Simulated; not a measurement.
# Zr4C4, PBE: a self-consistent calculation at fixed positions

Program: an electronic-structure code (development build), plane waves with its own PAW datasets. The cell is a slab in vacuum. It was generated, and needn't be a real material.

## Input

Lengths are in Å, energies in eV and positions fractional. Keys for the starting density, mixing and convergence are left out.

```yaml
crystal:
  lattice:
    - [3.366435, 0.0, 0.0]
    - [0.004836, 4.759862, 0.0]
    - [0.0, 0.0, 22.23901681]
  atoms:
    - { symbol: Zr, position: [0.264085, 0.228364, 0.38221114] }
    - { symbol: Zr, position: [0.739699, 0.728308, 0.46153927] }
    - { symbol: Zr, position: [0.245506, 0.221012, 0.53698493] }
    - { symbol: Zr, position: [0.740789, 0.742405, 0.61013241] }
    - { symbol: C, position: [0.230738, 0.760474, 0.38691847] }
    - { symbol: C, position: [0.740212, 0.239501, 0.46208504] }
    - { symbol: C, position: [0.203615, 0.748999, 0.53834479] }
    - { symbol: C, position: [0.766625, 0.272931, 0.61778886] }
kpoints:
  mp_grid: { grid: [5, 4, 1], shift: [0.0, 0.0, 0.0] }
magnetization:
  spin_polarized: false
scf:
  occupations: { method: fermi_dirac }
  lower_state_search: "off"
hamiltonian:
  pseudopotentials: { kind: paw }
  xc: pbe
efield:
  axis: 3
  dipole_correction: true
basis:
  ecutwfc: 420
```

## Result

- Free energy: -17738.4644 eV per cell, -2217.3080 eV per atom (its zero depends on the PAW datasets)
- Energy extrapolated to zero smearing: -17738.3876 eV per cell
- Valence electrons: 64
- k-points at the start of the run: 11
- Spin: not polarised

Electrons near each atom are the smooth valence density's integral over a sphere (radii in Å: Zr 1.40, C 1.06). The spheres may overlap, only waves up to 11 Å⁻¹ are summed, and the values aren't ionic charges.

| Atom | Electrons |
|---|---|
| Zr 1 | 10.00 |
| Zr 2 | 10.16 |
| Zr 3 | 10.15 |
| Zr 4 | 10.11 |
| C 5 | 3.57 |
| C 6 | 3.73 |
| C 7 | 3.82 |
| C 8 | 3.50 |

Long-wave Fourier components of the smooth valence density, as its integral over the cell times exp(-iG·r), in electrons:

| h k l | d, Å | Re | Im |
|---|---|---|---|
| 0 0 1 | 22.239 | -54.5 | -0.43 |
| 0 0 2 | 11.120 | 31.1 | 0.31 |
| 0 0 3 | 7.413 | -5.94 | 0.39 |
| 0 0 4 | 5.560 | -9.86 | -1.14 |
| 0 1 0 | 4.760 | 1.08 | 0.20 |
| 0 1 1 | 4.654 | -4.80 | -1.43 |
| 0 1 -1 | 4.654 | 2.94 | 0.50 |
| 0 0 5 | 4.448 | 12.4 | 1.32 |
| 0 1 2 | 4.376 | 5.52 | 2.09 |
| 0 1 -2 | 4.376 | -4.40 | -0.18 |
| 0 1 3 | 4.005 | -2.24 | -1.23 |
| 0 1 -3 | 4.005 | 1.92 | -0.74 |
| 0 0 6 | 3.707 | -5.30 | -0.72 |
| 0 1 4 | 3.616 | -3.72 | -1.08 |

This state isn't known to be the ground state.
